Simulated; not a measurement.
# Bi2Cd2Sb2Se4, a composed functional: a self-consistent calculation at fixed positions

Program: an electronic-structure code (development build), plane waves with its own PAW datasets. The cell is a known structure type with other elements put in, then strained and with its atoms displaced. It was generated, and needn't be a real material.

## Input

Lengths are in Å, energies in eV and positions fractional. Keys for the starting density, mixing and convergence are left out.

```yaml
crystal:
  lattice:
    - [-0.004003, 4.083096, 0.041776]
    - [6.726157, -2.048022, -0.016105]
    - [0.178406, -0.099957, -9.732972]
  atoms:
    - { symbol: Bi, position: [0.25843, 0.55933, 0.309001] }
    - { symbol: Bi, position: [0.713809, 0.429225, 0.691541] }
    - { symbol: Cd, position: [0.987061, 0.009869, 0.50145] }
    - { symbol: Cd, position: [0.992505, 0.998953, 0.001375] }
    - { symbol: Sb, position: [0.638895, 0.288416, 0.073888] }
    - { symbol: Sb, position: [0.35495, 0.710192, 0.922062] }
    - { symbol: Se, position: [0.929603, 0.839023, 0.259224] }
    - { symbol: Se, position: [0.07055, 0.152174, 0.745575] }
    - { symbol: Se, position: [0.366455, 0.708816, 0.557809] }
    - { symbol: Se, position: [0.638721, 0.284784, 0.44374] }
kpoints:
  mp_grid: { grid: [3, 2, 1], shift: [0, 0, 0] }
magnetization:
  spin_polarized: false
scf:
  occupations: { method: cold, width: 0.0168 }
hamiltonian:
  pseudopotentials: { kind: paw }
  xc: { preset: r2scan0, exx: 0.245 }
basis:
  ecutwfc: 500
```

## Result

The hybrid ran on the mesh above. Its free energy and density were then corrected to a 5×3×2 mesh, by adding the change that an r2SCAN run showed between the two meshes.

- Free energy: -76261.4561 eV per cell, -7626.1456 eV per atom (its zero depends on the PAW datasets)
- Valence electrons: 164
- k-points at the start of the run: 4
- Spin: not polarised

Electrons near each atom are the smooth valence density's integral over a sphere (radii in Å: Bi 1.40, Cd 1.40, Sb 1.40, Se 1.40). The spheres may overlap, only waves up to 11 Å⁻¹ are summed, and the values aren't ionic charges.

| Atom | Electrons |
|---|---|
| Bi 1 | 12.70 |
| Bi 2 | 12.71 |
| Cd 3 | 18.70 |
| Cd 4 | 18.79 |
| Sb 5 | 12.91 |
| Sb 6 | 12.89 |
| Se 7 | 15.09 |
| Se 8 | 15.12 |
| Se 9 | 15.09 |
| Se 10 | 15.13 |

Long-wave Fourier components of the smooth valence density, as its integral over the cell times exp(-iG·r), in electrons:

| h k l | d, Å | Re | Im |
|---|---|---|---|
| 0 0 1 | 9.732 | -15.0 | 0.50 |
| 0 1 0 | 6.723 | 15.8 | -1.56 |
| 0 1 1 | 5.577 | 19.8 | 1.71 |
| 0 1 -1 | 5.487 | -3.45 | 0.46 |
| 0 0 2 | 4.866 | 24.2 | 0.41 |
| 0 1 2 | 3.975 | 15.3 | -1.59 |
| 0 1 -2 | 3.909 | 30.9 | -1.17 |
| 1 -1 0 | 3.908 | 19.9 | 2.30 |
| 1 0 0 | 3.905 | 21.2 | 1.77 |
| 1 -1 -1 | 3.658 | 13.5 | -3.15 |
| 1 0 -1 | 3.642 | -3.25 | 0.70 |
| 1 0 1 | 3.606 | 10.6 | -2.59 |
| 1 -1 1 | 3.596 | -6.77 | -0.80 |
| 0 2 0 | 3.362 | -6.07 | -2.21 |

This state isn't known to be the ground state.
